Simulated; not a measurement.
# Bi4La2Au2, PBEsol: a self-consistent calculation at fixed positions

Program: an electronic-structure code (development build), plane waves with its own PAW datasets. The cell is a known structure type with other elements put in, at an estimated volume. It was generated, and needn't be a real material.

## Input

Lengths are in Å, energies in eV and positions fractional. Keys for the starting density, mixing and convergence are left out.

```yaml
crystal:
  lattice:
    - [4.671152, 0.0, 0.0]
    - [0.0, 4.671152, 0.0]
    - [0.0, 0.0, 9.9703]
  atoms:
    - { symbol: Bi, position: [0.25, 0.25, 0.81824] }
    - { symbol: Bi, position: [0.75, 0.75, 0.18176] }
    - { symbol: La, position: [0.75, 0.75, 0.7625] }
    - { symbol: La, position: [0.25, 0.25, 0.2375] }
    - { symbol: Bi, position: [0.75, 0.25, 0.5] }
    - { symbol: Bi, position: [0.25, 0.75, 0.5] }
    - { symbol: Au, position: [0.75, 0.25, 0.0] }
    - { symbol: Au, position: [0.25, 0.75, 0.0] }
kpoints:
  mp_grid: { grid: [4, 4, 2], shift: [0.5, 0.5, 0.0] }
magnetization:
  spin_polarized: false
scf:
  occupations: { method: fermi_dirac }
  lower_state_search: "off"
hamiltonian:
  pseudopotentials: { kind: paw }
  xc: pbesol
basis:
  ecutwfc: 420
```

## Result

- Free energy: -87310.3283 eV per cell, -10913.7910 eV per atom (its zero depends on the PAW datasets)
- Energy extrapolated to zero smearing: -87310.2931 eV per cell
- Valence electrons: 120
- k-points at the start of the run: 6
- Spin: not polarised

Electrons near each atom are the smooth valence density's integral over a sphere (radii in Å: Bi 1.40, La 1.40, Au 1.40). The spheres may overlap, only waves up to 11 Å⁻¹ are summed, and the values aren't ionic charges.

| Atom | Electrons |
|---|---|
| Bi 1 | 12.92 |
| Bi 2 | 12.92 |
| La 3 | 8.21 |
| La 4 | 8.21 |
| Bi 5 | 12.86 |
| Bi 6 | 12.86 |
| Au 7 | 17.85 |
| Au 8 | 17.85 |

Long-wave Fourier components of the smooth valence density, as its integral over the cell times exp(-iG·r), in electrons:

| h k l | d, Å | Re | Im |
|---|---|---|---|
| 0 0 1 | 9.970 | 21.4 | 0.00 |
| 0 0 2 | 4.985 | 25.2 | 0.00 |
| 0 1 1 | 4.230 | 6.70 | 0.00 |
| 0 1 -1 | 4.230 | -6.70 | 0.00 |
| 1 0 1 | 4.230 | 6.70 | 0.00 |
| 1 0 -1 | 4.230 | -6.70 | 0.00 |
| 0 1 2 | 3.409 | 12.0 | 0.00 |
| 0 1 -2 | 3.409 | -12.0 | 0.00 |
| 1 0 2 | 3.409 | 12.0 | 0.00 |
| 1 0 -2 | 3.409 | -12.0 | 0.00 |
| 0 0 3 | 3.323 | -11.0 | 0.00 |
| 1 1 0 | 3.303 | 16.2 | 0.00 |
| 1 -1 0 | 3.303 | -16.2 | 0.00 |
| 1 1 1 | 3.135 | 0.26 | 0.00 |

This state isn't known to be the ground state.
